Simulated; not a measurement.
# Sc2H4, PBE: a self-consistent calculation at fixed positions

Program: an electronic-structure code (development build), plane waves with its own PAW datasets. The cell is strained, with displaced atoms. It was generated, and needn't be a real material.

## Input

Lengths are in Å, energies in eV and positions fractional. Keys for the starting density, mixing and convergence are left out.

```yaml
crystal:
  lattice:
    - [-2.37164, -0.042124, 2.430998]
    - [2.443199, -0.071442, 2.502557]
    - [-0.029317, 4.897206, -0.113566]
  atoms:
    - { symbol: Sc, position: [0.003741, 0.946462, 0.994029] }
    - { symbol: Sc, position: [0.483066, 0.505871, 0.54063] }
    - { symbol: H, position: [0.012505, 0.447469, 0.273536] }
    - { symbol: H, position: [0.498382, 0.974727, 0.7979] }
    - { symbol: H, position: [0.024533, 0.555079, 0.752305] }
    - { symbol: H, position: [0.482203, 0.986092, 0.267551] }
kpoints:
  mp_grid: { grid: [5, 5, 4], shift: [0.0, 0.5, 0.5] }
magnetization:
  spin_polarized: false
scf:
  occupations: { method: fermi_dirac, width: 0.0416 }
  lower_state_search: "off"
hamiltonian:
  pseudopotentials: { kind: paw }
  xc: pbe
basis:
  ecutwfc: 420
```

## Result

- Free energy: -4338.3926 eV per cell, -723.0654 eV per atom (its zero depends on the PAW datasets)
- Energy extrapolated to zero smearing: -4338.3852 eV per cell
- Valence electrons: 26
- k-points at the start of the run: 50
- Spin: not polarised

Electrons near each atom are the smooth valence density's integral over a sphere (radii in Å: Sc 1.40, H 0.66). The spheres may overlap, only waves up to 11 Å⁻¹ are summed, and the values aren't ionic charges.

| Atom | Electrons |
|---|---|
| Sc 1 | 9.68 |
| Sc 2 | 9.60 |
| H 3 | 0.67 |
| H 4 | 0.72 |
| H 5 | 0.75 |
| H 6 | 0.67 |

Long-wave Fourier components of the smooth valence density, as its integral over the cell times exp(-iG·r), in electrons:

| h k l | d, Å | Re | Im |
|---|---|---|---|
| 0 0 1 | 4.893 | 0.33 | 2.47 |
| 0 1 0 | 3.494 | -0.32 | 2.89 |
| 1 0 0 | 3.394 | 0.04 | -1.21 |
| 0 1 -1 | 2.900 | 12.6 | 3.24 |
| 1 0 -1 | 2.821 | 11.3 | 1.72 |
| 0 1 1 | 2.791 | 10.8 | 0.47 |
| 1 0 1 | 2.759 | 11.3 | -0.74 |
| 1 1 0 | 2.464 | 7.90 | 1.93 |
| 0 0 2 | 2.446 | 7.44 | -1.47 |
| 1 -1 0 | 2.406 | 7.53 | -0.88 |
| 1 1 -1 | 2.243 | 0.50 | -0.26 |
| 1 -1 1 | 2.169 | -0.01 | -0.98 |
| 1 1 1 | 2.161 | -0.65 | 2.41 |
| 1 -1 -1 | 2.150 | -0.26 | -3.43 |

This state isn't known to be the ground state.
